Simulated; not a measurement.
# ZnGaCuS4, r2SCAN: a self-consistent calculation at fixed positions

Program: an electronic-structure code (development build), plane waves with its own PAW datasets. The cell is a crystal's, with a point defect. It was generated, and needn't be a real material.

## Input

Lengths are in Å, energies in eV and positions fractional. Keys for the starting density, mixing and convergence are left out.

```yaml
crystal:
  lattice:
    - [-0.056359, 5.288301, -0.02068]
    - [5.466834, -0.056359, 0.027946]
    - [2.677651, 2.636385, -5.227209]
  atoms:
    - { symbol: Zn, position: [0.74765, 0.239367, 0.502202] }
    - { symbol: Ga, position: [0.001179, 0.997295, 0.992539] }
    - { symbol: Cu, position: [0.492189, 0.500359, 0.002012] }
    - { symbol: S, position: [0.627757, 0.627548, 0.262306] }
    - { symbol: S, position: [0.374668, 0.878905, 0.750893] }
    - { symbol: S, position: [0.105695, 0.116723, 0.262226] }
    - { symbol: S, position: [0.887745, 0.372517, 0.74184] }
kpoints:
  mp_grid: { grid: [4, 4, 4], shift: [0.5, 0.0, 0.0] }
magnetization:
  spin_polarized: false
scf:
  occupations: { method: fermi_dirac, width: 0.1405 }
  lower_state_search: "off"
hamiltonian:
  pseudopotentials: { kind: paw }
  xc: r2scan
basis:
  ecutwfc: 500
```

## Result

- Free energy: -17373.5338 eV per cell, -2481.9334 eV per atom (its zero depends on the PAW datasets)
- Energy extrapolated to zero smearing: -17373.3468 eV per cell
- Valence electrons: 68
- k-points at the start of the run: 32
- Spin: not polarised

Electrons near each atom are the smooth valence density's integral over a sphere (radii in Å: Zn 1.40, Ga 1.40, Cu 1.40, S 1.32). The spheres may overlap, only waves up to 11 Å⁻¹ are summed, and the values aren't ionic charges.

| Atom | Electrons |
|---|---|
| Zn 1 | 11.70 |
| Ga 2 | 12.32 |
| Cu 3 | 18.47 |
| S 4 | 5.29 |
| S 5 | 5.35 |
| S 6 | 5.33 |
| S 7 | 5.29 |

Long-wave Fourier components of the smooth valence density, as its integral over the cell times exp(-iG·r), in electrons:

| h k l | d, Å | Re | Im |
|---|---|---|---|
| 0 0 1 | 5.231 | 17.0 | 0.45 |
| 0 1 0 | 4.865 | -4.94 | -9.80 |
| 0 1 1 | 4.824 | -6.01 | 11.1 |
| 1 0 1 | 4.733 | -5.44 | -10.6 |
| 1 0 0 | 4.704 | -5.42 | 9.31 |
| 1 -1 0 | 3.841 | 16.4 | 1.57 |
| 1 1 1 | 3.761 | 16.4 | 0.38 |
| 1 -1 1 | 3.115 | 32.2 | -10.9 |
| 1 -1 -1 | 3.077 | 32.0 | 10.8 |
| 1 1 0 | 3.056 | 32.3 | -9.28 |
| 1 1 2 | 3.051 | 32.6 | 12.4 |
| 0 1 -1 | 2.954 | -6.27 | 7.94 |
| 0 1 2 | 2.926 | -5.61 | -6.65 |
| 1 0 2 | 2.921 | -5.58 | 8.37 |

This state isn't known to be the ground state.
